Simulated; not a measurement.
# Li4Y4O8, PBE: a self-consistent calculation at fixed positions

Program: an electronic-structure code (development build), plane waves with its own PAW datasets. The cell is disordered. It was generated, and needn't be a real material.

## Input

Lengths are in Å, energies in eV and positions fractional. Keys for the starting density, mixing and convergence are left out.

```yaml
crystal:
  lattice:
    - [5.355562, 0.390198, 0.42097]
    - [-0.900112, 5.922019, 0.545245]
    - [-0.686072, -0.55006, 6.837128]
  atoms:
    - { symbol: Li, position: [0.598164, 0.40897, 0.664891] }
    - { symbol: Li, position: [0.228252, 0.688694, 0.729344] }
    - { symbol: Li, position: [0.266798, 0.326962, 0.883018] }
    - { symbol: Li, position: [0.551111, 0.036822, 0.279807] }
    - { symbol: "Y", position: [0.763973, 0.832802, 0.599321] }
    - { symbol: "Y", position: [0.257751, 0.377314, 0.343009] }
    - { symbol: "Y", position: [0.800511, 0.143121, 0.955449] }
    - { symbol: "Y", position: [0.67796, 0.630577, 0.070144] }
    - { symbol: O, position: [0.233758, 0.08547, 0.099117] }
    - { symbol: O, position: [0.996485, 0.374246, 0.627472] }
    - { symbol: O, position: [0.3819, 0.743442, 0.300977] }
    - { symbol: O, position: [0.18757, 0.683566, 0.112994] }
    - { symbol: O, position: [0.831673, 0.448287, 0.417049] }
    - { symbol: O, position: [0.444949, 0.105991, 0.604225] }
    - { symbol: O, position: [0.337883, 0.878406, 0.495502] }
    - { symbol: O, position: [0.105695, 0.03297, 0.466016] }
kpoints:
  mp_grid: { grid: [4, 3, 3], shift: [0.5, 0.5, 0.0] }
magnetization:
  spin_polarized: false
scf:
  occupations: { method: fermi_dirac }
  lower_state_search: "off"
hamiltonian:
  pseudopotentials: { kind: paw }
  xc: pbe
basis:
  ecutwfc: 420
```

## Result

- Free energy: -20743.1608 eV per cell, -1296.4476 eV per atom (its zero depends on the PAW datasets)
- Energy extrapolated to zero smearing: -20743.0284 eV per cell
- Valence electrons: 104
- k-points at the start of the run: 18
- Spin: not polarised

Electrons near each atom are the smooth valence density's integral over a sphere (radii in Å: Li 1.40, Y 1.40, O 0.95). The spheres may overlap, only waves up to 11 Å⁻¹ are summed, and the values aren't ionic charges.

| Atom | Electrons |
|---|---|
| Li 1 | 3.26 |
| Li 2 | 2.84 |
| Li 3 | 2.96 |
| Li 4 | 3.33 |
| Y 5 | 8.93 |
| Y 6 | 8.92 |
| Y 7 | 8.92 |
| Y 8 | 8.91 |
| O 9 | 5.50 |
| O 10 | 5.49 |
| O 11 | 5.64 |
| O 12 | 5.47 |
| O 13 | 5.49 |
| O 14 | 5.58 |
| O 15 | 5.63 |
| O 16 | 5.57 |

Long-wave Fourier components of the smooth valence density, as the integral over the cell of the density times exp(-iG·r), in electrons:

| h k l | d, Å | Re | Im |
|---|---|---|---|
| 0 0 1 | 6.889 | -12.8 | -8.67 |
| 0 1 0 | 5.998 | 2.68 | 0.35 |
| 1 0 0 | 5.371 | -1.75 | -6.49 |
| 0 1 1 | 4.579 | 2.58 | 4.72 |
| 0 1 -1 | 4.470 | -9.11 | -4.68 |
| 1 0 -1 | 4.289 | 13.1 | 2.65 |
| 1 0 1 | 4.184 | -13.2 | 10.0 |
| 1 -1 0 | 4.148 | -2.50 | 3.12 |
| 1 1 0 | 3.869 | -5.77 | -12.1 |
| 1 -1 -1 | 3.612 | 4.53 | 3.53 |
| 1 -1 1 | 3.497 | 4.00 | 2.23 |
| 0 0 2 | 3.444 | 14.8 | -10.6 |
| 1 1 -1 | 3.377 | 16.8 | 8.28 |
| 1 1 1 | 3.370 | 2.85 | 3.10 |

This state isn't known to be the ground state.
